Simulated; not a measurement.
# Cs2Cl6Pt, r2SCAN: a self-consistent calculation at fixed positions

Program: an electronic-structure code (development build), plane waves with its own PAW datasets. The cell is a known structure type with other elements put in, then strained and with its atoms displaced. It was generated, and needn't be a real material.

## Input

Lengths are in Å, energies in eV and positions fractional. Keys for the starting density, mixing and convergence are left out.

```yaml
crystal:
  lattice:
    - [-0.031673, 5.125552, 5.148691]
    - [5.106708, -0.021707, 5.138725]
    - [5.083841, 5.092718, 0.001161]
  atoms:
    - { symbol: Cs, position: [0.248165, 0.253758, 0.254956] }
    - { symbol: Cs, position: [0.744221, 0.751216, 0.745054] }
    - { symbol: Cl, position: [0.246937, 0.224675, 0.763544] }
    - { symbol: Cl, position: [0.75795, 0.761983, 0.237638] }
    - { symbol: Cl, position: [0.759761, 0.233638, 0.237574] }
    - { symbol: Cl, position: [0.236814, 0.76081, 0.762548] }
    - { symbol: Cl, position: [0.242134, 0.761817, 0.238461] }
    - { symbol: Cl, position: [0.754985, 0.244315, 0.758202] }
    - { symbol: Pt, position: [0.99046, 0.998558, 0.99729] }
kpoints:
  mp_grid: { grid: [3, 3, 3], shift: [0.5, 0.0, 0.5] }
magnetization:
  spin_polarized: false
scf:
  occupations: { method: fermi_dirac }
  lower_state_search: "off"
hamiltonian:
  pseudopotentials: { kind: paw }
  xc: r2scan
basis:
  ecutwfc: 500
```

## Result

- Free energy: -30422.9439 eV per cell, -3380.3271 eV per atom (its zero depends on the PAW datasets)
- Energy extrapolated to zero smearing: -30422.9437 eV per cell
- Valence electrons: 78
- k-points at the start of the run: 14
- Spin: not polarised

Electrons near each atom are the smooth valence density's integral over a sphere (radii in Å: Cs 1.40, Cl 1.28, Pt 1.40). The spheres may overlap, only waves up to 11 Å⁻¹ are summed, and the values aren't ionic charges.

| Atom | Electrons |
|---|---|
| Cs 1 | 6.69 |
| Cs 2 | 6.69 |
| Cl 3 | 6.16 |
| Cl 4 | 6.18 |
| Cl 5 | 6.18 |
| Cl 6 | 6.18 |
| Cl 7 | 6.14 |
| Cl 8 | 6.17 |
| Pt 9 | 16.75 |

Long-wave Fourier components of the smooth valence density, as the integral over the cell of the density times exp(-iG·r), in electrons:

| h k l | d, Å | Re | Im |
|---|---|---|---|
| 1 0 0 | 5.946 | 17.0 | 0.89 |
| 0 1 0 | 5.931 | 18.4 | 0.21 |
| 1 1 1 | 5.897 | 18.5 | 1.34 |
| 0 0 1 | 5.895 | 17.6 | 0.26 |
| 1 1 0 | 5.143 | 14.0 | 0.83 |
| 1 0 1 | 5.120 | 13.9 | 0.55 |
| 0 1 1 | 5.111 | 14.0 | 0.71 |
| 1 -1 0 | 3.636 | 11.8 | 0.28 |
| 2 1 1 | 3.632 | 11.6 | 2.27 |
| 1 0 -1 | 3.628 | 11.8 | 0.73 |
| 0 1 -1 | 3.624 | 11.9 | -0.21 |
| 1 2 1 | 3.622 | 11.9 | 0.01 |
| 1 1 2 | 3.598 | 11.7 | 1.18 |
| 2 1 0 | 3.105 | 10.4 | 1.43 |

This state isn't known to be the ground state.
